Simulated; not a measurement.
# VF6Cs2Tl, PBEsol: a self-consistent calculation at fixed positions

Program: an electronic-structure code (development build), plane waves with its own PAW datasets. The cell is strained, with displaced atoms. It was generated, and needn't be a real material.

## Input

Lengths are in Å, energies in eV and positions fractional. Keys for the starting density, mixing and convergence are left out.

```yaml
crystal:
  lattice:
    - [0.000125, 4.650286, 4.650186]
    - [4.650436, -1.5e-05, 4.650326]
    - [4.650315, 4.650305, 0.000106]
  atoms:
    - { symbol: V, position: [0.97129, 0.026886, 0.988712] }
    - { symbol: F, position: [0.781236, 0.173928, 0.216642] }
    - { symbol: F, position: [0.194694, 0.802549, 0.178098] }
    - { symbol: F, position: [0.192987, 0.803871, 0.818648] }
    - { symbol: F, position: [0.82108, 0.211707, 0.764835] }
    - { symbol: F, position: [0.191969, 0.250864, 0.762068] }
    - { symbol: F, position: [0.780692, 0.808541, 0.211339] }
    - { symbol: Cs, position: [0.278256, 0.281168, 0.187747] }
    - { symbol: Cs, position: [0.801207, 0.701655, 0.732843] }
    - { symbol: Tl, position: [0.50966, 0.511763, 0.504985] }
kpoints:
  mp_grid: { grid: [4, 4, 4], shift: [0.0, 0.0, 0.0] }
magnetization:
  spin_polarized: false
scf:
  occupations: { method: fermi_dirac, width: 0.0507 }
  lower_state_search: "off"
hamiltonian:
  pseudopotentials: { kind: paw }
  xc: pbesol
basis:
  ecutwfc: 420
```

## Result

- Free energy: -30162.9706 eV per cell, -3016.2971 eV per atom (its zero depends on the PAW datasets)
- Energy extrapolated to zero smearing: -30162.8885 eV per cell
- Valence electrons: 86
- k-points at the start of the run: 36
- Spin: not polarised

Electrons near each atom are the smooth valence density's integral over a sphere (radii in Å: V 1.40, F 0.96, Cs 1.40, Tl 1.40). The spheres may overlap, only waves up to 11 Å⁻¹ are summed, and the values aren't ionic charges.

| Atom | Electrons |
|---|---|
| V 1 | 13.99 |
| F 2 | 6.75 |
| F 3 | 6.69 |
| F 4 | 6.72 |
| F 5 | 6.76 |
| F 6 | 6.67 |
| F 7 | 6.70 |
| Cs 8 | 6.68 |
| Cs 9 | 6.69 |
| Tl 10 | 11.14 |

Long-wave Fourier components of the smooth valence density, as its integral over the cell times exp(-iG·r), in electrons:

| h k l | d, Å | Re | Im |
|---|---|---|---|
| 0 1 0 | 5.370 | 8.66 | -1.37 |
| 1 1 1 | 5.370 | 15.7 | 3.12 |
| 0 0 1 | 5.370 | 11.9 | 1.86 |
| 1 0 0 | 5.370 | 13.5 | 2.57 |
| 0 1 1 | 4.650 | 25.5 | -4.47 |
| 1 0 1 | 4.650 | 24.4 | 2.12 |
| 1 1 0 | 4.650 | 23.1 | 2.79 |
| 1 2 1 | 3.288 | 16.8 | -0.10 |
| 1 1 2 | 3.288 | 17.1 | 0.91 |
| 1 -1 0 | 3.288 | 15.4 | 4.08 |
| 0 1 -1 | 3.288 | 13.7 | 3.49 |
| 2 1 1 | 3.288 | 16.2 | -0.43 |
| 1 0 -1 | 3.288 | 13.8 | -7.09 |
| 0 2 1 | 2.804 | -1.60 | -0.91 |

This state isn't known to be the ground state.
